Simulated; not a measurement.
# CmO2, r2SCAN +U with spin-orbit coupling: a self-consistent calculation at fixed positions

Program: an electronic-structure code (development build), plane waves with its own PAW datasets. The cell is a known structure type with other elements put in, at an estimated volume. It was generated, and needn't be a real material.

## Input

Lengths are in Å, energies in eV and positions fractional. Keys for the starting density, mixing and convergence are left out.

```yaml
crystal:
  lattice:
    - [0.0, 2.73465396, 2.73465396]
    - [2.73465396, 0.0, 2.73465396]
    - [2.73465396, 2.73465396, 0.0]
  atoms:
    - { symbol: Cm, position: [0.0, 0.0, 0.0] }
    - { symbol: O, position: [0.25, 0.25, 0.25] }
    - { symbol: O, position: [0.75, 0.75, 0.75] }
kpoints:
  mp_grid: { grid: [6, 6, 6], shift: [0.0, 0.0, 0.0] }
magnetization:
  noncollinear: true
  spin_orbit: true
scf:
  occupations: { method: fermi_dirac, width: 0.046 }
hamiltonian:
  pseudopotentials: { kind: paw_fr }
  xc: r2scan
  hubbard:
    projectors: all-electron-ortho-atomic
    sites: [{ species: Cm, l: f, u: 3.51, j: 0.84 }]
basis:
  ecutwfc: 500
```

## Result

- Free energy: -17314.2844 eV per cell, -5771.4281 eV per atom (its zero depends on the PAW datasets)
- Energy extrapolated to zero smearing: -17314.2844 eV per cell
- Valence electrons: 30
- k-points at the start of the run: 16
- Spin: spinor wavefunctions, with every site's spin moment under 0.01 μB

Electrons near each atom are the smooth valence density's integral over a sphere (radii in Å: Cm 1.40, O 0.95). The spheres may overlap, only waves up to 11 Å⁻¹ are summed, and the values aren't ionic charges.

| Atom | Electrons |
|---|---|
| Cm 1 | 15.17 |
| O 2 | 5.73 |
| O 3 | 5.73 |

Eigenvalues of the Hubbard occupation matrices (spin and orbital together):

- Cm 1 5f: 0.05 0.05 0.06 0.06 0.06 0.06 0.14 0.14 1.00 1.00 1.00 1.00 1.00 1.00

Long-wave Fourier components of the smooth valence density, as its integral over the cell times exp(-iG·r), in electrons:

| h k l | d, Å | Re | Im |
|---|---|---|---|
| 0 0 1 | 3.158 | 9.89 | 0.00 |
| 0 1 0 | 3.158 | 9.89 | 0.00 |
| 1 0 0 | 3.158 | 9.89 | 0.00 |
| 1 1 1 | 3.158 | 9.89 | 0.00 |
| 0 1 1 | 2.735 | -0.10 | 0.00 |
| 1 0 1 | 2.735 | -0.10 | 0.00 |
| 1 1 0 | 2.735 | -0.10 | 0.00 |
| 0 1 -1 | 1.934 | 10.8 | 0.00 |
| 1 0 -1 | 1.934 | 10.8 | 0.00 |
| 1 1 2 | 1.934 | 10.8 | 0.00 |
| 1 -1 0 | 1.934 | 10.8 | 0.00 |
| 1 2 1 | 1.934 | 10.8 | 0.00 |
| 2 1 1 | 1.934 | 10.8 | 0.00 |
| 0 1 2 | 1.649 | 3.47 | 0.00 |

A later search on this cell and these settings reached a lower state, so the state above isn't the ground state. An open f shell has many self-consistent states, and a run often ends in a higher one.
